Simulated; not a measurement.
# Gd4Ga8, PBE: a self-consistent calculation at fixed positions

Program: an electronic-structure code (development build), plane waves with its own PAW datasets. The cell is a known structure type with other elements put in, at an estimated volume. It was generated, and needn't be a real material.

## Input

Lengths are in Å, energies in eV and positions fractional. Keys for the starting density, mixing and convergence are left out.

```yaml
crystal:
  lattice:
    - [0.0, 4.135327, 0.0]
    - [8.27065399, 0.0, 0.0]
    - [2.0676635, 2.0676635, -7.15829973]
  atoms:
    - { symbol: Gd, position: [0.0, 0.0, 0.0] }
    - { symbol: Gd, position: [0.0, 0.5, 0.0] }
    - { symbol: Gd, position: [0.75, 0.125, 0.5] }
    - { symbol: Gd, position: [0.75, 0.625, 0.5] }
    - { symbol: Ga, position: [0.417, 0.2085, 0.166] }
    - { symbol: Ga, position: [0.417, 0.7085, 0.166] }
    - { symbol: Ga, position: [0.167, 0.3335, 0.666] }
    - { symbol: Ga, position: [0.167, 0.8335, 0.666] }
    - { symbol: Ga, position: [0.333, 0.4165, 0.334] }
    - { symbol: Ga, position: [0.333, 0.9165, 0.334] }
    - { symbol: Ga, position: [0.583, 0.2915, 0.834] }
    - { symbol: Ga, position: [0.583, 0.7915, 0.834] }
kpoints:
  mp_grid: { grid: [5, 3, 3], shift: [0.5, 0.5, 0.0] }
magnetization:
  spin_polarized: true
scf:
  occupations: { method: fermi_dirac }
hamiltonian:
  pseudopotentials: { kind: paw }
  xc: pbe
basis:
  ecutwfc: 420
```

## Result

- Free energy: -67600.6214 eV per cell, -5633.3851 eV per atom (its zero depends on the PAW datasets)
- Energy extrapolated to zero smearing: -67600.5156 eV per cell
- Valence electrons: 176
- k-points at the start of the run: 23 (the crystal's symmetry wasn't imposed)
- Spin: collinear
- Total spin moment of the cell: about 0.0 μB

Electrons near each atom are the smooth valence density's integral over a sphere (radii in Å: Gd 1.40, Ga 1.40). The spheres may overlap, only waves up to 11 Å⁻¹ are summed, and the values aren't ionic charges. The spin moments are the program's own, from other spheres that don't overlap.

| Atom | Electrons | Spin moment, μB |
|---|---|---|
| Gd 1 | 15.85 | 7.02 |
| Gd 2 | 15.85 | -7.02 |
| Gd 3 | 15.85 | -7.02 |
| Gd 4 | 15.85 | 7.02 |
| Ga 5 | 12.34 | 0.00 |
| Ga 6 | 12.34 | 0.00 |
| Ga 7 | 12.34 | 0.00 |
| Ga 8 | 12.34 | 0.00 |
| Ga 9 | 12.34 | 0.00 |
| Ga 10 | 12.34 | 0.00 |
| Ga 11 | 12.34 | 0.00 |
| Ga 12 | 12.34 | 0.00 |

Long-wave Fourier components of the smooth valence density, as the integral over the cell of the density times exp(-iG·r), in electrons:

| h k l | d, Å | Re | Im |
|---|---|---|---|
| 1 0 0 | 3.973 | -10.6 | -10.6 |
| 1 0 1 | 3.973 | -10.6 | 10.6 |
| 0 2 1 | 3.973 | -10.6 | -10.6 |
| 0 2 0 | 3.973 | -10.6 | 10.6 |
| 0 0 2 | 3.579 | 8.19 | 0.00 |
| 1 0 2 | 3.125 | 21.1 | 21.1 |
| 1 0 -1 | 3.125 | 21.1 | -21.1 |
| 0 2 2 | 3.125 | 21.1 | -21.1 |
| 0 2 -1 | 3.125 | 21.1 | 21.1 |
| 1 2 2 | 2.707 | 72.2 | 0.00 |
| 1 -2 -1 | 2.707 | 72.2 | 0.00 |
| 1 2 0 | 2.707 | 72.2 | 0.00 |
| 1 -2 1 | 2.707 | 72.2 | 0.00 |
| 1 0 3 | 2.354 | 43.0 | -43.0 |

A later search on this cell and these settings reached a state 1.2 meV per atom lower, so the state above isn't the ground state.
